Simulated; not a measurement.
# TaF3, r2SCAN: a self-consistent calculation at fixed positions

Program: an electronic-structure code (development build), plane waves with its own PAW datasets. The cell matches entry 2311073 of the Crystallography Open Database, at 0.986 times its volume per atom.

## Input

Lengths are in Å, energies in eV and positions fractional. Keys for the starting density, mixing and convergence are left out.

```yaml
crystal:
  lattice:
    - [3.883156, 0.0, 0.0]
    - [0.0, 3.883156, 0.0]
    - [0.0, 0.0, 3.883156]
  atoms:
    - { symbol: Ta, position: [0.0, 0.0, 0.0] }
    - { symbol: F, position: [0.5, 0.0, 0.0] }
    - { symbol: F, position: [0.0, 0.5, 0.0] }
    - { symbol: F, position: [0.0, 0.0, 0.5] }
kpoints:
  mp_grid: { grid: [5, 5, 5], shift: [0.0, 0.0, 0.0] }
magnetization:
  spin_polarized: false
scf:
  occupations: { method: fermi_dirac, width: 0.1028 }
  lower_state_search: "off"
hamiltonian:
  pseudopotentials: { kind: paw }
  xc: r2scan
basis:
  ecutwfc: 500
```

## Result

- Free energy: -12374.5706 eV per cell, -3093.6426 eV per atom (its zero depends on the PAW datasets)
- Energy extrapolated to zero smearing: -12374.5284 eV per cell
- Valence electrons: 34
- k-points at the start of the run: 10
- Spin: not polarised

Electrons near each atom are the smooth valence density's integral over a sphere (radii in Å: Ta 1.40, F 0.96). The spheres may overlap, only waves up to 11 Å⁻¹ are summed, and the values aren't ionic charges.

| Atom | Electrons |
|---|---|
| Ta 1 | 12.28 |
| F 2 | 6.88 |
| F 3 | 6.88 |
| F 4 | 6.88 |

Long-wave Fourier components of the smooth valence density, as its integral over the cell times exp(-iG·r), in electrons:

| h k l | d, Å | Re | Im |
|---|---|---|---|
| 0 0 1 | 3.883 | 14.4 | 0.00 |
| 0 1 0 | 3.883 | 14.4 | 0.00 |
| 1 0 0 | 3.883 | 14.4 | 0.00 |
| 0 1 1 | 2.746 | 0.76 | 0.00 |
| 0 1 -1 | 2.746 | 0.76 | 0.00 |
| 1 0 1 | 2.746 | 0.76 | 0.00 |
| 1 0 -1 | 2.746 | 0.76 | 0.00 |
| 1 1 0 | 2.746 | 0.76 | 0.00 |
| 1 -1 0 | 2.746 | 0.76 | 0.00 |
| 1 1 1 | 2.242 | -8.98 | 0.00 |
| 1 1 -1 | 2.242 | -8.98 | 0.00 |
| 1 -1 1 | 2.242 | -8.98 | 0.00 |
| 1 -1 -1 | 2.242 | -8.98 | 0.00 |
| 0 0 2 | 1.942 | 15.0 | 0.00 |

This state isn't known to be the ground state.
